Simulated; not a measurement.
# SiGa2Dy3Cu3, PBE: a self-consistent calculation at fixed positions

Program: an electronic-structure code (development build), plane waves with its own PAW datasets. The cell is a known structure type with other elements put in, then strained and with its atoms displaced. It was generated, and needn't be a real material.

## Input

Lengths are in Å, energies in eV and positions fractional. Keys for the starting density, mixing and convergence are left out.

```yaml
crystal:
  lattice:
    - [3.47113, 6.123926, -0.024897]
    - [-3.461663, 6.118461, -0.146267]
    - [0.074005, -0.060256, 3.982668]
  atoms:
    - { symbol: Si, position: [0.966573, 0.995728, 0.512886] }
    - { symbol: Ga, position: [0.36603, 0.307496, 0.9492] }
    - { symbol: Ga, position: [0.642173, 0.697833, 0.968347] }
    - { symbol: Dy, position: [0.530195, 0.428639, 0.497514] }
    - { symbol: Dy, position: [0.41304, 0.003749, 0.507597] }
    - { symbol: Dy, position: [0.050776, 0.523151, 0.453377] }
    - { symbol: Cu, position: [0.274383, 0.713304, 0.998906] }
    - { symbol: Cu, position: [0.714536, 0.00096, 0.009794] }
    - { symbol: Cu, position: [0.976602, 0.264231, 0.987387] }
kpoints:
  mp_grid: { grid: [3, 3, 5], shift: [0.5, 0.0, 0.5] }
magnetization:
  spin_polarized: false
scf:
  occupations: { method: fermi_dirac }
  lower_state_search: "off"
hamiltonian:
  pseudopotentials: { kind: paw }
  xc: pbe
basis:
  ecutwfc: 420
```

## Result

- Free energy: -59884.1519 eV per cell, -6653.7947 eV per atom (its zero depends on the PAW datasets)
- Energy extrapolated to zero smearing: -59883.0639 eV per cell
- Valence electrons: 147
- k-points at the start of the run: 23
- Spin: not polarised

Electrons near each atom are the smooth valence density's integral over a sphere (radii in Å: Si 1.40, Ga 1.40, Dy 1.40, Cu 1.40). The spheres may overlap, only waves up to 11 Å⁻¹ are summed, and the values aren't ionic charges.

| Atom | Electrons |
|---|---|
| Si 1 | 3.07 |
| Ga 2 | 12.62 |
| Ga 3 | 12.20 |
| Dy 4 | 18.09 |
| Dy 5 | 18.06 |
| Dy 6 | 18.04 |
| Cu 7 | 18.53 |
| Cu 8 | 18.62 |
| Cu 9 | 18.35 |

Long-wave Fourier components of the smooth valence density, as its integral over the cell times exp(-iG·r), in electrons:

| h k l | d, Å | Re | Im |
|---|---|---|---|
| 1 1 0 | 6.119 | -7.89 | 5.80 |
| 1 0 0 | 6.036 | -16.9 | -7.92 |
| 0 1 0 | 6.024 | -8.46 | -5.79 |
| 0 0 1 | 3.979 | 22.3 | 2.08 |
| 2 1 0 | 3.519 | -8.37 | -16.8 |
| 1 2 0 | 3.512 | -14.0 | 5.93 |
| 1 -1 0 | 3.465 | -15.8 | 22.7 |
| 0 1 -1 | 3.393 | 11.7 | 2.21 |
| 1 1 -1 | 3.381 | 9.26 | -2.74 |
| 1 0 1 | 3.349 | 9.31 | 4.99 |
| 1 0 -1 | 3.297 | 7.76 | 16.5 |
| 1 1 1 | 3.292 | 15.5 | -1.09 |
| 0 1 1 | 3.253 | 16.7 | 6.27 |
| 2 2 0 | 3.060 | 3.63 | 2.84 |

This state isn't known to be the ground state.
